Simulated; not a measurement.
# Cu4Sn4, PBE: a self-consistent calculation at fixed positions

Program: an electronic-structure code (development build), plane waves with its own PAW datasets. The cell is strained, with displaced atoms. It was generated, and needn't be a real material.

## Input

Lengths are in Å, energies in eV and positions fractional. Keys for the starting density, mixing and convergence are left out.

```yaml
crystal:
  lattice:
    - [6.218565, 3.563739, -0.000319]
    - [-2.08283, 3.581017, -0.005]
    - [0.002841, -0.005368, 5.041528]
  atoms:
    - { symbol: Cu, position: [0.98353, 0.968318, 0.0305] }
    - { symbol: Cu, position: [0.517577, 0.493774, 0.991066] }
    - { symbol: Cu, position: [0.001827, 0.007446, 0.493816] }
    - { symbol: Cu, position: [0.506441, 0.537624, 0.46688] }
    - { symbol: Sn, position: [0.152424, 0.522986, 0.289773] }
    - { symbol: Sn, position: [0.686727, 0.99885, 0.209456] }
    - { symbol: Sn, position: [0.345922, 0.003959, 0.743128] }
    - { symbol: Sn, position: [0.83775, 0.500922, 0.719251] }
kpoints:
  mp_grid: { grid: [3, 4, 4], shift: [0.0, 0.0, 0.0] }
magnetization:
  spin_polarized: false
scf:
  occupations: { method: fermi_dirac }
  lower_state_search: "off"
hamiltonian:
  pseudopotentials: { kind: paw }
  xc: pbe
basis:
  ecutwfc: 420
```

## Result

- Free energy: -50596.7951 eV per cell, -6324.5994 eV per atom (its zero depends on the PAW datasets)
- Energy extrapolated to zero smearing: -50596.7510 eV per cell
- Valence electrons: 132
- k-points at the start of the run: 26
- Spin: not polarised

Electrons near each atom are the smooth valence density's integral over a sphere (radii in Å: Cu 1.40, Sn 1.40). The spheres may overlap, only waves up to 11 Å⁻¹ are summed, and the values aren't ionic charges.

| Atom | Electrons |
|---|---|
| Cu 1 | 18.83 |
| Cu 2 | 18.74 |
| Cu 3 | 18.92 |
| Cu 4 | 18.71 |
| Sn 5 | 12.35 |
| Sn 6 | 12.43 |
| Sn 7 | 12.22 |
| Sn 8 | 12.33 |

Long-wave Fourier components of the smooth valence density, as its integral over the cell times exp(-iG·r), in electrons:

| h k l | d, Å | Re | Im |
|---|---|---|---|
| 1 0 0 | 7.167 | 1.83 | 6.02 |
| 0 0 1 | 5.042 | -2.53 | -6.03 |
| 0 1 0 | 4.143 | 0.24 | 7.01 |
| 1 0 -1 | 4.124 | -5.04 | 9.77 |
| 1 0 1 | 4.123 | -2.59 | 2.46 |
| 1 -1 0 | 3.597 | 42.1 | -0.60 |
| 2 0 0 | 3.584 | 44.5 | -0.23 |
| 1 1 0 | 3.577 | 42.8 | -0.19 |
| 0 1 -1 | 3.204 | 1.58 | 0.48 |
| 0 1 1 | 3.197 | 7.02 | -1.88 |
| 1 -1 1 | 2.931 | 28.2 | -10.3 |
| 1 -1 -1 | 2.925 | -24.8 | 0.85 |
| 2 0 -1 | 2.921 | 26.0 | 3.79 |
| 2 0 1 | 2.921 | -27.1 | -3.83 |

This state isn't known to be the ground state.
